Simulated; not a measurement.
# Ni5Dy, PBE: a self-consistent calculation at fixed positions

Program: an electronic-structure code (development build), plane waves with its own PAW datasets. The cell is a known structure type with other elements put in, then strained and with its atoms displaced. It was generated, and needn't be a real material.

## Input

Lengths are in Å, energies in eV and positions fractional. Keys for the starting density, mixing and convergence are left out.

```yaml
crystal:
  lattice:
    - [2.41369, 4.102038, -0.017238]
    - [-2.426141, 4.109227, -0.005361]
    - [-0.009938, -0.010917, 4.019114]
  atoms:
    - { symbol: Ni, position: [0.3433, 0.331246, 0.981895] }
    - { symbol: Ni, position: [0.650358, 0.712636, 0.981167] }
    - { symbol: Ni, position: [0.475675, 0.491891, 0.472237] }
    - { symbol: Ni, position: [0.523115, 0.994575, 0.49583] }
    - { symbol: Ni, position: [0.00075, 0.49361, 0.499364] }
    - { symbol: Dy, position: [0.966507, 0.011756, 0.021867] }
kpoints:
  mp_grid: { grid: [4, 4, 5], shift: [0.0, 0.0, 0.5] }
magnetization:
  spin_polarized: true
scf:
  occupations: { method: gaussian, width: 0.0298 }
hamiltonian:
  pseudopotentials: { kind: paw }
  xc: pbe
basis:
  ecutwfc: 420
```

## Result

- Free energy: -39805.0644 eV per cell, -6634.1774 eV per atom (its zero depends on the PAW datasets)
- Energy extrapolated to zero smearing: -39805.0610 eV per cell
- Valence electrons: 110
- k-points at the start of the run: 42
- Spin: collinear
- Total spin moment of the cell: about 6.8 μB

Electrons near each atom are the smooth valence density's integral over a sphere (radii in Å: Ni 1.38, Dy 1.40). The spheres may overlap, only waves up to 11 Å⁻¹ are summed, and the values aren't ionic charges. The spin moments are the program's own, from other spheres that don't overlap.

| Atom | Electrons | Spin moment, μB |
|---|---|---|
| Ni 1 | 18.01 | 0.40 |
| Ni 2 | 17.93 | 0.39 |
| Ni 3 | 17.99 | 0.48 |
| Ni 4 | 18.04 | 0.45 |
| Ni 5 | 17.91 | 0.46 |
| Dy 6 | 17.96 | 4.74 |

Long-wave Fourier components of the smooth valence density, as its integral over the cell times exp(-iG·r), in electrons:

| h k l | d, Å | Re | Im |
|---|---|---|---|
| 0 1 0 | 4.175 | -11.3 | -0.47 |
| 1 0 0 | 4.164 | -17.8 | 2.67 |
| 1 1 0 | 4.106 | -17.6 | 8.38 |
| 0 0 1 | 4.019 | -0.32 | -1.64 |
| 1 0 -1 | 2.902 | 9.55 | 3.20 |
| 0 1 1 | 2.898 | 15.2 | 0.43 |
| 0 1 -1 | 2.893 | 16.1 | 1.94 |
| 1 0 1 | 2.882 | 9.57 | 1.55 |
| 1 1 -1 | 2.880 | 10.4 | 4.97 |
| 1 1 1 | 2.864 | 11.5 | -5.50 |
| 1 -1 0 | 2.420 | 21.3 | 10.5 |
| 1 2 0 | 2.385 | 21.3 | -6.47 |
| 2 1 0 | 2.379 | 21.8 | -6.40 |
| 0 2 0 | 2.087 | 25.9 | 5.73 |

This state isn't known to be the ground state. An open f shell has many self-consistent states, and a run often ends in a higher one.
